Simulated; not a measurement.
# Dy4Ga4Al2, a composed functional: a self-consistent calculation at fixed positions

Program: an electronic-structure code (development build), plane waves with its own PAW datasets. The cell is a known structure type with other elements put in, at an estimated volume. It was generated, and needn't be a real material.

## Input

Lengths are in Å, energies in eV and positions fractional. Keys for the starting density, mixing and convergence are left out.

```yaml
crystal:
  lattice:
    - [6.991849, 0.0, 0.0]
    - [0.0, 6.991849, 0.0]
    - [0.0, 0.0, 4.274401]
  atoms:
    - { symbol: Dy, position: [0.17662, 0.67662, 0.5] }
    - { symbol: Dy, position: [0.32338, 0.17662, 0.5] }
    - { symbol: Dy, position: [0.82338, 0.32338, 0.5] }
    - { symbol: Dy, position: [0.67662, 0.82338, 0.5] }
    - { symbol: Ga, position: [0.6275, 0.1275, 0.0] }
    - { symbol: Ga, position: [0.8725, 0.6275, 0.0] }
    - { symbol: Ga, position: [0.3725, 0.8725, 0.0] }
    - { symbol: Ga, position: [0.1275, 0.3725, 0.0] }
    - { symbol: Al, position: [0.0, 0.0, 0.0] }
    - { symbol: Al, position: [0.5, 0.5, 0.0] }
kpoints:
  mp_grid: { grid: [3, 3, 4], shift: [0.5, 0.5, 0.0] }
magnetization:
  spin_polarized: false
scf:
  occupations: { method: fermi_dirac, width: 0.0191 }
  lower_state_search: "off"
hamiltonian:
  pseudopotentials: { kind: paw }
  xc: { exchange: pbe, correlation: vwn5 }
basis:
  ecutwfc: 420
```

## Result

- Free energy: -59091.4436 eV per cell, -5909.1444 eV per atom (its zero depends on the PAW datasets)
- Energy extrapolated to zero smearing: -59091.3707 eV per cell
- Valence electrons: 138
- k-points at the start of the run: 9
- Spin: not polarised

Electrons near each atom are the smooth valence density's integral over a sphere (radii in Å: Dy 1.40, Ga 1.40, Al 1.40). The spheres may overlap, only waves up to 11 Å⁻¹ are summed, and the values aren't ionic charges.

| Atom | Electrons |
|---|---|
| Dy 1 | 18.00 |
| Dy 2 | 18.00 |
| Dy 3 | 18.00 |
| Dy 4 | 18.00 |
| Ga 5 | 12.33 |
| Ga 6 | 12.33 |
| Ga 7 | 12.33 |
| Ga 8 | 12.33 |
| Al 9 | 2.00 |
| Al 10 | 2.00 |

Long-wave Fourier components of the smooth valence density, as its integral over the cell times exp(-iG·r), in electrons:

| h k l | d, Å | Re | Im |
|---|---|---|---|
| 1 1 0 | 4.944 | -31.4 | 0.00 |
| 1 -1 0 | 4.944 | -31.4 | 0.00 |
| 0 0 1 | 4.274 | -16.6 | 0.00 |
| 0 2 0 | 3.496 | -33.2 | 0.00 |
| 2 0 0 | 3.496 | -33.2 | 0.00 |
| 1 1 1 | 3.233 | -6.37 | 0.00 |
| 1 1 -1 | 3.233 | -6.37 | 0.00 |
| 1 -1 1 | 3.233 | -6.37 | 0.00 |
| 1 -1 -1 | 3.233 | -6.37 | 0.00 |
| 1 2 0 | 3.127 | -10.2 | 0.00 |
| 1 -2 0 | 3.127 | 10.2 | 0.00 |
| 2 1 0 | 3.127 | 10.2 | 0.00 |
| 2 -1 0 | 3.127 | -10.2 | 0.00 |
| 0 2 1 | 2.706 | 27.8 | 0.00 |

A later search on this cell and these settings reached a state 36 meV per atom lower, so the state above isn't the ground state.
